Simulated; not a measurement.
# Pd4S8Se, a composed functional: a self-consistent calculation at fixed positions

Program: an electronic-structure code (development build), plane waves with its own PAW datasets. The cell is a crystal's, with a point defect. It was generated, and needn't be a real material.

## Input

Lengths are in Å, energies in eV and positions fractional. Keys for the starting density, mixing and convergence are left out.

```yaml
crystal:
  lattice:
    - [5.414944, 0.020719, 0.20438]
    - [0.021009, 5.789314, 0.048742]
    - [0.274055, 0.064457, 7.207021]
  atoms:
    - { symbol: Pd, position: [0.01439, 0.018771, 0.003457] }
    - { symbol: Pd, position: [0.501275, 0.011538, 0.489181] }
    - { symbol: Pd, position: [0.511392, 0.526497, 0.996824] }
    - { symbol: Pd, position: [0.013911, 0.49312, 0.492284] }
    - { symbol: S, position: [0.393425, 0.410301, 0.41137] }
    - { symbol: S, position: [0.135485, 0.631342, 0.907649] }
    - { symbol: S, position: [0.889255, 0.094076, 0.583953] }
    - { symbol: S, position: [0.612616, 0.856336, 0.098667] }
    - { symbol: S, position: [0.594243, 0.618984, 0.61812] }
    - { symbol: S, position: [0.884388, 0.380849, 0.084505] }
    - { symbol: S, position: [0.103816, 0.907158, 0.406317] }
    - { symbol: S, position: [0.392917, 0.124077, 0.905191] }
    - { symbol: Se, position: [0.855012, 0.359107, 0.789715] }
kpoints:
  mp_grid: { grid: [4, 3, 3], shift: [0.5, 0.5, 0.0] }
magnetization:
  spin_polarized: false
scf:
  occupations: { method: fermi_dirac }
  lower_state_search: "off"
hamiltonian:
  pseudopotentials: { kind: paw }
  xc: { exchange: { rpbe: 0.61, rpw86: 0.39 }, correlation: pbesol }
basis:
  ecutwfc: 420
```

## Result

- Free energy: -40800.8023 eV per cell, -3138.5233 eV per atom (its zero depends on the PAW datasets)
- Energy extrapolated to zero smearing: -40800.6784 eV per cell
- Valence electrons: 136
- k-points at the start of the run: 18
- Spin: not polarised

Electrons near each atom are the smooth valence density's integral over a sphere (radii in Å: Pd 1.40, S 1.32, Se 1.40). The spheres may overlap, only waves up to 11 Å⁻¹ are summed, and the values aren't ionic charges.

| Atom | Electrons |
|---|---|
| Pd 1 | 17.62 |
| Pd 2 | 17.39 |
| Pd 3 | 17.80 |
| Pd 4 | 17.63 |
| S 5 | 5.48 |
| S 6 | 5.50 |
| S 7 | 5.89 |
| S 8 | 5.44 |
| S 9 | 5.37 |
| S 10 | 5.69 |
| S 11 | 5.56 |
| S 12 | 5.37 |
| Se 13 | 15.81 |

Long-wave Fourier components of the smooth valence density, as its integral over the cell times exp(-iG·r), in electrons:

| h k l | d, Å | Re | Im |
|---|---|---|---|
| 0 0 1 | 7.191 | 3.93 | 12.9 |
| 0 1 0 | 5.789 | -8.72 | -10.7 |
| 1 0 0 | 5.403 | 7.46 | 8.95 |
| 0 1 1 | 4.547 | 6.54 | -9.04 |
| 1 0 1 | 4.486 | -8.15 | 10.1 |
| 0 1 -1 | 4.472 | -12.4 | 9.29 |
| 1 0 -1 | 4.171 | 10.9 | -3.02 |
| 1 1 0 | 3.963 | 4.25 | -16.8 |
| 1 -1 0 | 3.937 | -10.5 | 3.48 |
| 0 0 2 | 3.595 | 51.5 | 8.65 |
| 1 1 1 | 3.573 | 50.7 | -6.81 |
| 1 -1 1 | 3.518 | 36.9 | -10.2 |
| 1 -1 -1 | 3.392 | 35.3 | 9.90 |
| 1 1 -1 | 3.376 | 28.5 | -14.7 |

This state isn't known to be the ground state.
